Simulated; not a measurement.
# PuO2, PBE +U with spin-orbit coupling: a self-consistent calculation at fixed positions

Program: an electronic-structure code (development build), plane waves with its own PAW datasets. The cell is a known structure type with other elements put in, at an estimated volume. It was generated, and needn't be a real material.

## Input

Lengths are in Å, energies in eV and positions fractional. Keys for the starting density, mixing and convergence are left out.

```yaml
crystal:
  lattice:
    - [0.0, 2.70822502, 2.70822502]
    - [2.70822502, 0.0, 2.70822502]
    - [2.70822502, 2.70822502, 0.0]
  atoms:
    - { symbol: Pu, position: [0.0, 0.0, 0.0] }
    - { symbol: O, position: [0.25, 0.25, 0.25] }
    - { symbol: O, position: [0.75, 0.75, 0.75] }
kpoints:
  mp_grid: { grid: [6, 6, 6], shift: [0.0, 0.0, 0.0] }
magnetization:
  noncollinear: true
  spin_orbit: true
scf:
  occupations: { method: gaussian, width: 0.0408 }
hamiltonian:
  pseudopotentials: { kind: paw_fr }
  xc: pbe
  hubbard:
    projectors: all-electron-ortho-atomic
    sites: [{ species: Pu, l: f, u_eff: 3.21 }]
basis:
  ecutwfc: 420
```

## Result

- Free energy: -16306.6807 eV per cell, -5435.5602 eV per atom (its zero depends on the PAW datasets)
- Energy extrapolated to zero smearing: -16306.6807 eV per cell
- Valence electrons: 28
- k-points at the start of the run: 16
- Spin: spinor wavefunctions, with every site's spin moment under 0.01 μB

Electrons near each atom are the smooth valence density's integral over a sphere (radii in Å: Pu 1.40, O 0.95). The spheres may overlap, only waves up to 11 Å⁻¹ are summed, and the values aren't ionic charges.

| Atom | Electrons |
|---|---|
| Pu 1 | 13.15 |
| O 2 | 5.74 |
| O 3 | 5.74 |

Eigenvalues of the Hubbard occupation matrices (spin and orbital together):

- Pu 1 5f: 0.04 0.04 0.04 0.04 0.05 0.05 0.05 0.05 0.17 0.17 0.99 0.99 0.99 0.99

Long-wave Fourier components of the smooth valence density, as the integral over the cell of the density times exp(-iG·r), in electrons:

| h k l | d, Å | Re | Im |
|---|---|---|---|
| 0 1 0 | 3.127 | 7.75 | 0.00 |
| 1 0 0 | 3.127 | 7.75 | 0.00 |
| 0 0 1 | 3.127 | 7.75 | 0.00 |
| 1 1 1 | 3.127 | 7.75 | 0.00 |
| 0 1 1 | 2.708 | -2.12 | 0.00 |
| 1 0 1 | 2.708 | -2.12 | 0.00 |
| 1 1 0 | 2.708 | -2.12 | 0.00 |
| 1 -1 0 | 1.915 | 8.75 | 0.00 |
| 1 2 1 | 1.915 | 8.75 | 0.00 |
| 2 1 1 | 1.915 | 8.75 | 0.00 |
| 0 1 -1 | 1.915 | 8.75 | 0.00 |
| 1 0 -1 | 1.915 | 8.75 | 0.00 |
| 1 1 2 | 1.915 | 8.75 | 0.00 |
| 0 2 1 | 1.633 | 1.72 | 0.00 |

A later search on this cell and these settings reached a lower state, so the state above isn't the ground state. An open f shell has many self-consistent states, and a run often ends in a higher one.
